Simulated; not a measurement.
# Pt3Lu, r2SCAN with spin-orbit coupling: a self-consistent calculation at fixed positions

Program: an electronic-structure code (development build), plane waves with its own PAW datasets. The cell is strained, with displaced atoms. It was generated, and needn't be a real material.

## Input

Lengths are in Å, energies in eV and positions fractional. Keys for the starting density, mixing and convergence are left out.

```yaml
crystal:
  lattice:
    - [4.045678, -0.074795, -0.147824]
    - [-0.074795, 4.025172, -0.059016]
    - [-0.147824, -0.059016, 4.286928]
  atoms:
    - { symbol: Pt, position: [0.993767, 0.570538, 0.565521] }
    - { symbol: Pt, position: [0.447926, 0.043004, 0.484729] }
    - { symbol: Pt, position: [0.469274, 0.522449, 0.945619] }
    - { symbol: Lu, position: [0.052498, 0.050144, 0.940157] }
kpoints:
  mp_grid: { grid: [5, 5, 4], shift: [0.0, 0.0, 0.5] }
magnetization:
  noncollinear: true
  spin_orbit: true
scf:
  occupations: { method: gaussian, width: 0.0216 }
hamiltonian:
  pseudopotentials: { kind: paw_fr }
  xc: r2scan
basis:
  ecutwfc: 500
```

## Result

- Free energy: -52256.5923 eV per cell, -13064.1481 eV per atom (its zero depends on the PAW datasets)
- Energy extrapolated to zero smearing: -52256.5918 eV per cell
- Valence electrons: 79
- k-points at the start of the run: 50
- Spin: spinor wavefunctions, with every site's spin moment under 0.01 μB

Electrons near each atom are the smooth valence density's integral over a sphere (radii in Å: Pt 1.40, Lu 1.40). The spheres may overlap, only waves up to 11 Å⁻¹ are summed, and the values aren't ionic charges.

| Atom | Electrons |
|---|---|
| Pt 1 | 17.26 |
| Pt 2 | 17.09 |
| Pt 3 | 17.23 |
| Lu 4 | 23.43 |

Long-wave Fourier components of the smooth valence density, as its integral over the cell times exp(-iG·r), in electrons:

| h k l | d, Å | Re | Im |
|---|---|---|---|
| 0 0 1 | 4.277 | 5.43 | 16.4 |
| 1 0 0 | 4.036 | 6.29 | -12.9 |
| 0 1 0 | 4.022 | 6.36 | -2.09 |
| 1 0 -1 | 3.047 | 3.13 | -12.0 |
| 0 1 -1 | 2.975 | 4.33 | -2.43 |
| 1 -1 0 | 2.905 | 8.82 | -7.67 |
| 0 1 1 | 2.886 | 3.02 | -7.16 |
| 1 0 1 | 2.836 | 7.55 | 3.53 |
| 1 1 0 | 2.795 | 3.82 | -5.96 |
| 1 -1 -1 | 2.437 | 35.3 | 5.10 |
| 1 1 -1 | 2.420 | 33.0 | -15.3 |
| 1 -1 1 | 2.371 | 34.9 | 16.3 |
| 1 1 1 | 2.268 | 33.8 | -5.23 |
| 0 0 2 | 2.139 | 27.1 | 9.80 |

This state isn't known to be the ground state.
